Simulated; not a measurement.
# Cd7Ge, PBE: a self-consistent calculation at fixed positions

Program: an electronic-structure code (development build), plane waves with its own PAW datasets. The cell is a crystal's, with a point defect. It was generated, and needn't be a real material.

## Input

Lengths are in Å, energies in eV and positions fractional. Keys for the starting density, mixing and convergence are left out.

```yaml
crystal:
  lattice:
    - [-0.007361, 4.444701, 4.157861]
    - [4.38728, -0.087661, 4.238161]
    - [4.311319, 4.44904, -0.0117]
  atoms:
    - { symbol: Cd, position: [0.028799, 0.96119, 0.006713] }
    - { symbol: Cd, position: [0.050774, 0.984313, 0.509382] }
    - { symbol: Cd, position: [0.946448, 0.53893, 0.030708] }
    - { symbol: Cd, position: [0.9892, 0.453037, 0.56082] }
    - { symbol: Cd, position: [0.570976, 0.938397, 0.992915] }
    - { symbol: Ge, position: [0.518069, 0.010737, 0.531463] }
    - { symbol: Cd, position: [0.461814, 0.56891, 0.978371] }
    - { symbol: Cd, position: [0.596188, 0.503503, 0.443083] }
kpoints:
  mp_grid: { grid: [4, 4, 4], shift: [0.5, 0.5, 0.0] }
magnetization:
  spin_polarized: false
scf:
  occupations: { method: fermi_dirac }
  lower_state_search: "off"
hamiltonian:
  pseudopotentials: { kind: paw }
  xc: pbe
basis:
  ecutwfc: 420
```

## Result

- Free energy: -62072.4119 eV per cell, -7759.0515 eV per atom (its zero depends on the PAW datasets)
- Energy extrapolated to zero smearing: -62072.3557 eV per cell
- Valence electrons: 154
- k-points at the start of the run: 32
- Spin: not polarised

Electrons near each atom are the smooth valence density's integral over a sphere (radii in Å: Cd 1.40, Ge 1.40). The spheres may overlap, only waves up to 11 Å⁻¹ are summed, and the values aren't ionic charges.

| Atom | Electrons |
|---|---|
| Cd 1 | 18.86 |
| Cd 2 | 18.77 |
| Cd 3 | 19.10 |
| Cd 4 | 18.82 |
| Cd 5 | 18.96 |
| Ge 6 | 12.76 |
| Cd 7 | 18.86 |
| Cd 8 | 19.00 |

Long-wave Fourier components of the smooth valence density, as its integral over the cell times exp(-iG·r), in electrons:

| h k l | d, Å | Re | Im |
|---|---|---|---|
| 0 1 0 | 5.110 | -4.16 | 18.2 |
| 0 0 1 | 4.993 | 7.13 | 2.80 |
| 1 0 0 | 4.983 | 8.19 | 12.7 |
| 1 1 1 | 4.978 | -4.58 | 5.81 |
| 1 0 1 | 4.489 | -2.07 | 2.70 |
| 0 1 1 | 4.352 | 4.68 | 28.1 |
| 1 1 0 | 4.203 | 2.29 | -19.2 |
| 1 -1 0 | 3.154 | 3.41 | -4.12 |
| 0 1 -1 | 3.101 | 0.96 | 16.7 |
| 1 1 2 | 3.096 | 6.30 | 11.8 |
| 1 2 1 | 3.047 | -3.39 | -8.96 |
| 2 1 1 | 3.037 | 1.48 | -11.3 |
| 1 0 -1 | 3.000 | -8.16 | -2.78 |
| 1 -1 1 | 2.717 | -4.79 | 6.74 |

This state isn't known to be the ground state.
